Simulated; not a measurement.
# K2Al2Si2O8, r2SCAN: a self-consistent calculation at fixed positions

Program: an electronic-structure code (development build), plane waves with its own PAW datasets. The cell is strained, with displaced atoms. It was generated, and needn't be a real material.

## Input

Lengths are in Å, energies in eV and positions fractional. Keys for the starting density, mixing and convergence are left out.

```yaml
crystal:
  lattice:
    - [5.339933, -0.135908, -0.096055]
    - [-2.787667, 4.433511, 0.059231]
    - [-0.161792, 0.021791, 8.823947]
  atoms:
    - { symbol: K, position: [0.99822, 0.003022, 0.237514] }
    - { symbol: K, position: [0.001668, 0.982471, 0.735737] }
    - { symbol: Al, position: [0.329713, 0.688567, 0.037058] }
    - { symbol: Al, position: [0.634501, 0.289088, 0.542568] }
    - { symbol: Si, position: [0.340535, 0.658233, 0.444984] }
    - { symbol: Si, position: [0.662109, 0.318044, 0.929158] }
    - { symbol: O, position: [0.38816, 0.978993, 0.48169] }
    - { symbol: O, position: [0.394574, 0.375435, 0.971945] }
    - { symbol: O, position: [0.976972, 0.370626, 0.477893] }
    - { symbol: O, position: [0.608599, 0.00453, 0.988544] }
    - { symbol: O, position: [0.56227, 0.622835, 0.490753] }
    - { symbol: O, position: [0.979268, 0.619661, 0.982318] }
    - { symbol: O, position: [0.32562, 0.662158, 0.256237] }
    - { symbol: O, position: [0.64057, 0.343618, 0.748176] }
kpoints:
  mp_grid: { grid: [4, 4, 2], shift: [0.0, 0.0, 0.0] }
magnetization:
  spin_polarized: false
scf:
  occupations: { method: cold, width: 0.041 }
  lower_state_search: "off"
hamiltonian:
  pseudopotentials: { kind: paw }
  xc: r2scan
basis:
  ecutwfc: 500
```

## Result

- Free energy: -10008.8238 eV per cell, -714.9160 eV per atom (its zero depends on the PAW datasets)
- Energy extrapolated to zero smearing: -10008.8238 eV per cell
- Valence electrons: 80
- k-points at the start of the run: 20
- Spin: not polarised

Electrons near each atom are the smooth valence density's integral over a sphere (radii in Å: K 1.40, Al 1.40, Si 1.40, O 0.95). The spheres may overlap, only waves up to 11 Å⁻¹ are summed, and the values aren't ionic charges.

| Atom | Electrons |
|---|---|
| K 1 | 7.82 |
| K 2 | 7.84 |
| Al 3 | 4.38 |
| Al 4 | 4.75 |
| Si 5 | 8.60 |
| Si 6 | 7.45 |
| O 7 | 6.09 |
| O 8 | 5.83 |
| O 9 | 5.88 |
| O 10 | 6.06 |
| O 11 | 6.11 |
| O 12 | 5.94 |
| O 13 | 5.86 |
| O 14 | 5.93 |

Long-wave Fourier components of the smooth valence density, as the integral over the cell of the density times exp(-iG·r), in electrons:

| h k l | d, Å | Re | Im |
|---|---|---|---|
| 0 0 1 | 8.820 | -0.53 | 0.58 |
| 1 -1 0 | 4.659 | -0.71 | -0.10 |
| 1 0 0 | 4.447 | -3.08 | -0.67 |
| 0 0 2 | 4.410 | 12.6 | 6.91 |
| 0 1 0 | 4.361 | 0.03 | 0.82 |
| 1 -1 -1 | 4.178 | -11.8 | -7.30 |
| 1 -1 1 | 4.064 | 14.0 | -3.04 |
| 1 0 -1 | 4.017 | 11.1 | 4.09 |
| 1 0 1 | 3.926 | -8.99 | 1.07 |
| 0 1 1 | 3.915 | 9.72 | -2.60 |
| 0 1 -1 | 3.904 | -9.58 | -1.09 |
| 1 -1 -2 | 3.257 | -13.1 | 5.45 |
| 1 0 -2 | 3.176 | -13.6 | 3.87 |
| 1 -1 2 | 3.150 | -13.4 | -1.33 |

This state isn't known to be the ground state.
